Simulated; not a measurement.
# Tl3Sn3Mg3, a composed functional: a self-consistent calculation at fixed positions

Program: an electronic-structure code (development build), plane waves with its own PAW datasets. The cell is a known structure type with other elements put in, then strained and with its atoms displaced. It was generated, and needn't be a real material.

## Input

Lengths are in Å, energies in eV and positions fractional. Keys for the starting density, mixing and convergence are left out.

```yaml
crystal:
  lattice:
    - [3.437947, 6.440936, -0.224376]
    - [-3.932984, 6.726746, -0.119823]
    - [-0.064062, -0.121763, 4.634443]
  atoms:
    - { symbol: Tl, position: [0.362002, 0.308463, 0.521062] }
    - { symbol: Tl, position: [0.653593, 0.674309, 0.492224] }
    - { symbol: Sn, position: [0.563549, 0.459685, 0.963318] }
    - { symbol: Sn, position: [0.418987, 0.975938, 0.014308] }
    - { symbol: Sn, position: [0.981487, 0.570844, 0.030944] }
    - { symbol: Tl, position: [0.007475, 0.988781, 0.00433] }
    - { symbol: Mg, position: [0.191885, 0.776806, 0.476239] }
    - { symbol: Mg, position: [0.761132, 0.981293, 0.494747] }
    - { symbol: Mg, position: [0.002876, 0.233765, 0.501416] }
kpoints:
  mp_grid: { grid: [3, 3, 4], shift: [0.0, 0.5, 0.5] }
magnetization:
  spin_polarized: false
scf:
  occupations: { method: fermi_dirac }
  lower_state_search: "off"
hamiltonian:
  pseudopotentials: { kind: paw }
  xc:
    exchange: { pbe: { weight: 1.0, kappa: 0.857, mu: 0.2213 } }
    correlation: pbesol
basis:
  ecutwfc: 420
```

## Result

- Free energy: -58281.4975 eV per cell, -6475.7219 eV per atom (its zero depends on the PAW datasets)
- Energy extrapolated to zero smearing: -58281.4210 eV per cell
- Valence electrons: 111
- k-points at the start of the run: 18
- Spin: not polarised

Electrons near each atom are the smooth valence density's integral over a sphere (radii in Å: Tl 1.40, Sn 1.40, Mg 1.40). The spheres may overlap, only waves up to 11 Å⁻¹ are summed, and the values aren't ionic charges.

| Atom | Electrons |
|---|---|
| Tl 1 | 11.39 |
| Tl 2 | 11.44 |
| Sn 3 | 12.14 |
| Sn 4 | 12.18 |
| Sn 5 | 12.13 |
| Tl 6 | 11.50 |
| Mg 7 | 9.01 |
| Mg 8 | 8.99 |
| Mg 9 | 8.85 |

Long-wave Fourier components of the smooth valence density, as its integral over the cell times exp(-iG·r), in electrons:

| h k l | d, Å | Re | Im |
|---|---|---|---|
| 0 1 0 | 6.637 | 2.67 | 5.32 |
| 1 1 0 | 6.562 | 0.65 | -3.29 |
| 1 0 0 | 6.213 | 0.73 | 0.75 |
| 0 0 1 | 4.628 | -2.60 | -1.49 |
| 1 2 0 | 3.894 | 7.36 | 0.94 |
| 1 1 -1 | 3.882 | 2.10 | -8.52 |
| 1 0 -1 | 3.807 | 0.91 | 2.91 |
| 0 1 1 | 3.797 | 1.72 | 1.12 |
| 0 1 -1 | 3.795 | -6.64 | 5.53 |
| 1 1 1 | 3.689 | 1.01 | -2.48 |
| 1 -1 0 | 3.676 | 10.9 | -5.60 |
| 2 1 0 | 3.638 | 8.03 | 0.73 |
| 1 0 1 | 3.623 | -0.77 | -5.41 |
| 0 2 0 | 3.319 | 12.3 | 2.70 |

This state isn't known to be the ground state.
